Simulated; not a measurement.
# LaP, PBE: a self-consistent calculation at fixed positions

Program: an electronic-structure code (development build), plane waves with its own PAW datasets. The cell is a known structure type with other elements put in, at an estimated volume. It was generated, and needn't be a real material.

## Input

Lengths are in Å, energies in eV and positions fractional. Keys for the starting density, mixing and convergence are left out.

```yaml
crystal:
  lattice:
    - [0.0, 2.834175, 2.834175]
    - [2.834175, 0.0, 2.834175]
    - [2.834175, 2.834175, 0.0]
  atoms:
    - { symbol: La, position: [0.0, 0.0, 0.0] }
    - { symbol: P, position: [0.5, 0.5, 0.5] }
kpoints:
  mp_grid: { grid: [6, 6, 6], shift: [0.0, 0.0, 0.0] }
magnetization:
  spin_polarized: false
scf:
  occupations: { method: fermi_dirac, width: 0.0346 }
  lower_state_search: "off"
hamiltonian:
  pseudopotentials: { kind: paw }
  xc: pbe
basis:
  ecutwfc: 420
```

## Result

- Free energy: -7008.4044 eV per cell, -3504.2022 eV per atom (its zero depends on the PAW datasets)
- Energy extrapolated to zero smearing: -7008.4036 eV per cell
- Valence electrons: 16
- k-points at the start of the run: 16
- Spin: not polarised

Electrons near each atom are the smooth valence density's integral over a sphere (radii in Å: La 1.40, P 1.39). The spheres may overlap, only waves up to 11 Å⁻¹ are summed, and the values aren't ionic charges.

| Atom | Electrons |
|---|---|
| La 1 | 8.38 |
| P 2 | 4.76 |

Long-wave Fourier components of the smooth valence density, as its integral over the cell times exp(-iG·r), in electrons:

| h k l | d, Å | Re | Im |
|---|---|---|---|
| 0 0 1 | 3.273 | 2.42 | 0.00 |
| 0 1 0 | 3.273 | 2.42 | 0.00 |
| 1 0 0 | 3.273 | 2.42 | 0.00 |
| 1 1 1 | 3.273 | 2.42 | 0.00 |
| 0 1 1 | 2.834 | 5.27 | 0.00 |
| 1 0 1 | 2.834 | 5.27 | 0.00 |
| 1 1 0 | 2.834 | 5.27 | 0.00 |
| 1 2 1 | 2.004 | 1.72 | 0.00 |
| 2 1 1 | 2.004 | 1.72 | 0.00 |
| 0 1 -1 | 2.004 | 1.72 | 0.00 |
| 1 0 -1 | 2.004 | 1.72 | 0.00 |
| 1 1 2 | 2.004 | 1.72 | 0.00 |
| 1 -1 0 | 2.004 | 1.72 | 0.00 |
| 0 1 2 | 1.709 | 0.71 | 0.00 |

This state isn't known to be the ground state.
